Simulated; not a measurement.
# FeGa6Sm2, a composed functional: a self-consistent calculation at fixed positions

Program: an electronic-structure code (development build), plane waves with its own PAW datasets. The cell is a known structure type with other elements put in, then strained and with its atoms displaced. It was generated, and needn't be a real material.

## Input

Lengths are in Å, energies in eV and positions fractional. Keys for the starting density, mixing and convergence are left out.

```yaml
crystal:
  lattice:
    - [0.045195, 4.37025, 4.402566]
    - [4.40172, 0.002698, 4.445062]
    - [4.424176, 4.435202, -0.019757]
  atoms:
    - { symbol: Fe, position: [0.515304, 0.497957, 0.464532] }
    - { symbol: Ga, position: [0.805942, 0.198943, 0.203941] }
    - { symbol: Ga, position: [0.226548, 0.772677, 0.22944] }
    - { symbol: Ga, position: [0.229003, 0.800048, 0.760818] }
    - { symbol: Ga, position: [0.752582, 0.262005, 0.771208] }
    - { symbol: Ga, position: [0.228566, 0.212777, 0.75763] }
    - { symbol: Ga, position: [0.757286, 0.8195, 0.233345] }
    - { symbol: Sm, position: [0.212804, 0.293954, 0.199484] }
    - { symbol: Sm, position: [0.699733, 0.757581, 0.793871] }
kpoints:
  mp_grid: { grid: [4, 4, 4], shift: [0.0, 0.0, 0.0] }
magnetization:
  spin_polarized: false
scf:
  occupations: { method: fermi_dirac }
  lower_state_search: standard
hamiltonian:
  pseudopotentials: { kind: paw }
  xc: { exchange: r2scan, correlation: pbe }
basis:
  ecutwfc: 500
```

## Result

- Free energy: -43730.6803 eV per cell, -4858.9645 eV per atom (its zero depends on the PAW datasets)
- Energy extrapolated to zero smearing: -43730.4794 eV per cell
- Valence electrons: 126
- k-points at the start of the run: 36
- Spin: not polarised

Electrons near each atom are the smooth valence density's integral over a sphere (radii in Å: Fe 1.40, Ga 1.40, Sm 1.40). The spheres may overlap, only waves up to 11 Å⁻¹ are summed, and the values aren't ionic charges.

| Atom | Electrons |
|---|---|
| Fe 1 | 15.77 |
| Ga 2 | 12.27 |
| Ga 3 | 12.17 |
| Ga 4 | 12.07 |
| Ga 5 | 12.06 |
| Ga 6 | 12.14 |
| Ga 7 | 12.10 |
| Sm 8 | 13.76 |
| Sm 9 | 13.76 |

Long-wave Fourier components of the smooth valence density, as its integral over the cell times exp(-iG·r), in electrons:

| h k l | d, Å | Re | Im |
|---|---|---|---|
| 0 0 1 | 5.131 | 2.17 | -2.51 |
| 1 1 1 | 5.101 | -0.16 | -2.86 |
| 0 1 0 | 5.096 | -1.87 | -0.53 |
| 1 0 0 | 5.032 | -5.90 | 0.69 |
| 1 1 0 | 4.433 | 14.1 | -5.88 |
| 1 0 1 | 4.401 | 14.1 | -4.61 |
| 0 1 1 | 4.390 | 13.9 | 0.41 |
| 0 1 -1 | 3.146 | 10.9 | -3.28 |
| 1 1 2 | 3.132 | 10.5 | 5.63 |
| 1 2 1 | 3.128 | 17.8 | 0.23 |
| 1 0 -1 | 3.111 | 11.0 | 5.23 |
| 2 1 1 | 3.101 | 11.6 | 5.01 |
| 1 -1 0 | 3.084 | 11.6 | 7.42 |
| 1 2 0 | 2.680 | -12.0 | 1.76 |

This state isn't known to be the ground state.
